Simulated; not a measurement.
# S4Tl3Ta, a composed functional: a self-consistent calculation at fixed positions

Program: an electronic-structure code (development build), plane waves with its own PAW datasets. The cell is disordered. It was generated, and needn't be a real material.

## Input

Lengths are in Å, energies in eV and positions fractional. Keys for the starting density, mixing and convergence are left out.

```yaml
crystal:
  lattice:
    - [5.968499, -1.326155, -0.717632]
    - [-0.011771, 7.47258, 0.070073]
    - [0.258826, -0.094761, 5.383806]
  atoms:
    - { symbol: S, position: [0.294219, 0.004089, 0.579388] }
    - { symbol: S, position: [0.777882, 0.579554, 0.122839] }
    - { symbol: S, position: [0.804318, 0.971352, 0.031517] }
    - { symbol: S, position: [0.766354, 0.067945, 0.532832] }
    - { symbol: Tl, position: [0.416613, 0.232699, 0.064385] }
    - { symbol: Tl, position: [0.603191, 0.653757, 0.608842] }
    - { symbol: Tl, position: [0.05219, 0.461942, 0.564884] }
    - { symbol: Ta, position: [0.291287, 0.753794, 0.083577] }
kpoints:
  mp_grid: { grid: [3, 3, 4], shift: [0.0, 0.5, 0.5] }
magnetization:
  spin_polarized: false
scf:
  occupations: { method: gaussian, width: 0.2894 }
  lower_state_search: "off"
hamiltonian:
  pseudopotentials: { kind: paw }
  xc: { exchange: rpbe, correlation: lda }
basis:
  ecutwfc: 420
```

## Result

- Free energy: -48380.2433 eV per cell, -6047.5304 eV per atom (its zero depends on the PAW datasets)
- Energy extrapolated to zero smearing: -48380.0556 eV per cell
- Valence electrons: 76
- k-points at the start of the run: 18
- Spin: not polarised

Electrons near each atom are the smooth valence density's integral over a sphere (radii in Å: S 1.32, Tl 1.40, Ta 1.40). The spheres may overlap, only waves up to 11 Å⁻¹ are summed, and the values aren't ionic charges.

| Atom | Electrons |
|---|---|
| S 1 | 5.02 |
| S 2 | 5.14 |
| S 3 | 4.99 |
| S 4 | 4.98 |
| Tl 5 | 11.16 |
| Tl 6 | 11.21 |
| Tl 7 | 11.18 |
| Ta 8 | 10.58 |

Long-wave Fourier components of the smooth valence density, as the integral over the cell of the density times exp(-iG·r), in electrons:

| h k l | d, Å | Re | Im |
|---|---|---|---|
| 0 1 0 | 7.291 | -5.45 | 7.72 |
| 1 0 0 | 5.993 | -8.73 | -2.90 |
| 0 0 1 | 5.378 | -0.03 | 0.52 |
| 1 -1 0 | 5.225 | -3.28 | 1.15 |
| 0 1 -1 | 4.377 | 8.84 | 2.05 |
| 0 1 1 | 4.280 | 6.25 | -3.82 |
| 1 1 0 | 4.200 | -7.48 | -3.07 |
| 1 0 -1 | 4.149 | -5.31 | -8.81 |
| 1 0 1 | 3.871 | -12.3 | -4.91 |
| 1 -1 -1 | 3.833 | 7.71 | -14.5 |
| 1 -1 1 | 3.668 | -5.17 | -8.24 |
| 0 2 0 | 3.646 | -0.51 | -9.91 |
| 1 -2 0 | 3.470 | 9.17 | 0.14 |
| 1 1 -1 | 3.415 | 1.63 | 14.6 |

This state isn't known to be the ground state.
